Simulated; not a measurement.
# Ge2LaFe2, PBE0: a self-consistent calculation at fixed positions

Program: an electronic-structure code (development build), plane waves with its own PAW datasets. The cell is a known structure type with other elements put in, at an estimated volume. It was generated, and needn't be a real material.

## Input

Lengths are in Å, energies in eV and positions fractional. Keys for the starting density, mixing and convergence are left out.

```yaml
crystal:
  lattice:
    - [0.0, 4.045851, 0.0]
    - [4.045851, 0.0, 0.0]
    - [2.022926, 2.022926, -5.362624]
  atoms:
    - { symbol: Ge, position: [0.375, 0.375, 0.25] }
    - { symbol: Ge, position: [0.625, 0.625, 0.75] }
    - { symbol: La, position: [0.0, 0.0, 0.0] }
    - { symbol: Fe, position: [0.75, 0.25, 0.5] }
    - { symbol: Fe, position: [0.25, 0.75, 0.5] }
kpoints:
  mp_grid: { grid: [3, 3, 2], shift: [0, 0, 0] }
magnetization:
  spin_polarized: false
scf:
  occupations: { method: fermi_dirac }
hamiltonian:
  pseudopotentials: { kind: paw }
  xc: pbe0
basis:
  ecutwfc: 420
```

## Result

The hybrid ran on the mesh above. Its free energy and density were then corrected to a 5×5×4 mesh, by adding the change that a PBE run showed between the two meshes.

- Free energy: -23802.4877 eV per cell, -4760.4975 eV per atom (its zero depends on the PAW datasets)
- Valence electrons: 71
- k-points at the start of the run: 8
- Spin: not polarised

Electrons near each atom are the smooth valence density's integral over a sphere (radii in Å: Ge 1.40, La 1.40, Fe 1.40). The spheres may overlap, only waves up to 11 Å⁻¹ are summed, and the values aren't ionic charges.

| Atom | Electrons |
|---|---|
| Ge 1 | 13.29 |
| Ge 2 | 13.29 |
| La 3 | 8.24 |
| Fe 4 | 15.78 |
| Fe 5 | 15.78 |

Long-wave Fourier components of the smooth valence density, as its integral over the cell times exp(-iG·r), in electrons:

| h k l | d, Å | Re | Im |
|---|---|---|---|
| 0 0 1 | 5.363 | -21.0 | 0.00 |
| 0 1 1 | 3.785 | -9.81 | 0.00 |
| 1 0 1 | 3.785 | -9.81 | 0.00 |
| 0 1 0 | 3.785 | -9.79 | 0.00 |
| 1 0 0 | 3.785 | -9.79 | 0.00 |
| 1 1 1 | 2.861 | 0.21 | 0.00 |
| 1 -1 0 | 2.861 | 0.14 | 0.00 |
| 0 0 2 | 2.681 | 6.28 | 0.00 |
| 0 1 2 | 2.679 | 15.9 | 0.00 |
| 1 0 2 | 2.679 | 15.9 | 0.00 |
| 0 1 -1 | 2.679 | 15.9 | 0.00 |
| 1 0 -1 | 2.679 | 15.9 | 0.00 |
| 1 1 0 | 2.524 | 23.2 | 0.00 |
| 1 1 2 | 2.524 | 23.1 | 0.00 |

This state isn't known to be the ground state.
